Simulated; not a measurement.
# Fe2Se8Y4, r2SCAN: a self-consistent calculation at fixed positions

Program: an electronic-structure code (development build), plane waves with its own PAW datasets. The cell is a known structure type with other elements put in, at an estimated volume. It was generated, and needn't be a real material.

## Input

Lengths are in Å, energies in eV and positions fractional. Keys for the starting density, mixing and convergence are left out.

```yaml
crystal:
  lattice:
    - [0.0, 5.768122, 5.768122]
    - [5.768122, 0.0, 5.768122]
    - [5.768122, 5.768122, 0.0]
  atoms:
    - { symbol: Fe, position: [0.0, 0.0, 0.0] }
    - { symbol: Fe, position: [0.25, 0.25, 0.25] }
    - { symbol: Se, position: [0.383, 0.383, 0.383] }
    - { symbol: Se, position: [0.399, 0.867, 0.867] }
    - { symbol: Se, position: [0.383, 0.383, 0.851] }
    - { symbol: Se, position: [0.867, 0.399, 0.867] }
    - { symbol: Se, position: [0.851, 0.383, 0.383] }
    - { symbol: Se, position: [0.867, 0.867, 0.867] }
    - { symbol: Se, position: [0.383, 0.851, 0.383] }
    - { symbol: Se, position: [0.867, 0.867, 0.399] }
    - { symbol: "Y", position: [0.625, 0.625, 0.625] }
    - { symbol: "Y", position: [0.125, 0.625, 0.625] }
    - { symbol: "Y", position: [0.625, 0.625, 0.125] }
    - { symbol: "Y", position: [0.625, 0.125, 0.625] }
kpoints:
  mp_grid: { grid: [3, 3, 3], shift: [0.0, 0.0, 0.0] }
magnetization:
  spin_polarized: false
scf:
  occupations: { method: fermi_dirac, width: 0.0102 }
  lower_state_search: "off"
hamiltonian:
  pseudopotentials: { kind: paw }
  xc: r2scan
basis:
  ecutwfc: 500
```

## Result

- Free energy: -68250.9897 eV per cell, -4875.0707 eV per atom (its zero depends on the PAW datasets)
- Energy extrapolated to zero smearing: -68250.9872 eV per cell
- Valence electrons: 204
- k-points at the start of the run: 4
- Spin: not polarised

Electrons near each atom are the smooth valence density's integral over a sphere (radii in Å: Fe 1.40, Se 1.40, Y 1.40). The spheres may overlap, only waves up to 11 Å⁻¹ are summed, and the values aren't ionic charges.

| Atom | Electrons |
|---|---|
| Fe 1 | 14.98 |
| Fe 2 | 14.98 |
| Se 3 | 15.17 |
| Se 4 | 15.17 |
| Se 5 | 15.17 |
| Se 6 | 15.17 |
| Se 7 | 15.17 |
| Se 8 | 15.17 |
| Se 9 | 15.17 |
| Se 10 | 15.17 |
| Y 11 | 8.83 |
| Y 12 | 8.83 |
| Y 13 | 8.83 |
| Y 14 | 8.83 |

Long-wave Fourier components of the smooth valence density, as its integral over the cell times exp(-iG·r), in electrons:

| h k l | d, Å | Re | Im |
|---|---|---|---|
| 0 0 1 | 6.660 | -4.33 | 4.33 |
| 0 1 0 | 6.660 | -4.33 | 4.33 |
| 1 0 0 | 6.660 | -4.33 | 4.33 |
| 1 1 1 | 6.660 | -4.33 | -4.33 |
| 0 1 -1 | 4.079 | 27.0 | 0.00 |
| 1 0 -1 | 4.079 | 27.0 | 0.00 |
| 1 1 2 | 4.079 | 27.0 | 0.00 |
| 1 2 1 | 4.079 | 27.0 | 0.00 |
| 1 -1 0 | 4.079 | 27.0 | 0.00 |
| 2 1 1 | 4.079 | 27.0 | 0.00 |
| 0 1 2 | 3.478 | 19.0 | 19.0 |
| 0 2 1 | 3.478 | 19.0 | 19.0 |
| 1 0 2 | 3.478 | 19.0 | 19.0 |
| 1 1 -1 | 3.478 | 19.0 | -19.0 |

This state isn't known to be the ground state.
